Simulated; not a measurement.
# S8Lu4Cd2, PBE: a self-consistent calculation at fixed positions

Program: an electronic-structure code (development build), plane waves with its own PAW datasets. The cell is a known structure type with other elements put in, then strained and with its atoms displaced. It was generated, and needn't be a real material.

## Input

Lengths are in Å, energies in eV and positions fractional. Keys for the starting density, mixing and convergence are left out.

```yaml
crystal:
  lattice:
    - [0.004746, 5.678184, 5.688456]
    - [5.688783, -0.003013, 5.696214]
    - [5.689429, 5.686589, -0.003659]
  atoms:
    - { symbol: S, position: [0.371187, 0.384619, 0.387014] }
    - { symbol: S, position: [0.386442, 0.876545, 0.880998] }
    - { symbol: S, position: [0.363675, 0.395864, 0.873336] }
    - { symbol: S, position: [0.87917, 0.375734, 0.859544] }
    - { symbol: S, position: [0.870296, 0.366275, 0.365396] }
    - { symbol: S, position: [0.873497, 0.872836, 0.856664] }
    - { symbol: S, position: [0.397745, 0.854127, 0.393264] }
    - { symbol: S, position: [0.877459, 0.865197, 0.395929] }
    - { symbol: Lu, position: [0.626264, 0.635957, 0.626296] }
    - { symbol: Lu, position: [0.121178, 0.613702, 0.640024] }
    - { symbol: Lu, position: [0.609881, 0.636123, 0.14572] }
    - { symbol: Lu, position: [0.611474, 0.143087, 0.619489] }
    - { symbol: Cd, position: [0.021979, 0.968748, 0.025704] }
    - { symbol: Cd, position: [0.23332, 0.255302, 0.266292] }
kpoints:
  mp_grid: { grid: [3, 3, 3], shift: [0.5, 0.0, 0.5] }
magnetization:
  spin_polarized: false
scf:
  occupations: { method: fermi_dirac }
  lower_state_search: "off"
hamiltonian:
  pseudopotentials: { kind: paw }
  xc: pbe
basis:
  ecutwfc: 420
```

## Result

- Free energy: -82676.8422 eV per cell, -5905.4887 eV per atom (its zero depends on the PAW datasets)
- Energy extrapolated to zero smearing: -82676.8421 eV per cell
- Valence electrons: 188
- k-points at the start of the run: 14
- Spin: not polarised

Electrons near each atom are the smooth valence density's integral over a sphere (radii in Å: S 1.32, Lu 1.40, Cd 1.40). The spheres may overlap, only waves up to 11 Å⁻¹ are summed, and the values aren't ionic charges.

| Atom | Electrons |
|---|---|
| S 1 | 5.39 |
| S 2 | 5.40 |
| S 3 | 5.33 |
| S 4 | 5.30 |
| S 5 | 5.39 |
| S 6 | 5.31 |
| S 7 | 5.38 |
| S 8 | 5.39 |
| Lu 9 | 22.73 |
| Lu 10 | 22.76 |
| Lu 11 | 22.72 |
| Lu 12 | 22.71 |
| Cd 13 | 18.72 |
| Cd 14 | 18.71 |

Long-wave Fourier components of the smooth valence density, as its integral over the cell times exp(-iG·r), in electrons:

| h k l | d, Å | Re | Im |
|---|---|---|---|
| 0 0 1 | 6.573 | -18.4 | 11.8 |
| 0 1 0 | 6.572 | -16.7 | 17.8 |
| 1 1 1 | 6.567 | -14.8 | -16.7 |
| 1 0 0 | 6.560 | -14.6 | 9.45 |
| 1 1 0 | 5.694 | -2.62 | -0.23 |
| 0 1 1 | 5.687 | 3.34 | 2.41 |
| 1 0 1 | 5.684 | 3.93 | -5.12 |
| 0 1 -1 | 4.027 | 30.4 | 9.35 |
| 1 2 1 | 4.025 | 31.0 | 2.88 |
| 1 0 -1 | 4.022 | 31.4 | -3.23 |
| 1 1 2 | 4.022 | 31.1 | -0.16 |
| 2 1 1 | 4.019 | 30.7 | -1.03 |
| 1 -1 0 | 4.018 | 30.3 | 0.79 |
| 1 2 0 | 3.435 | 44.7 | 36.4 |

This state isn't known to be the ground state.
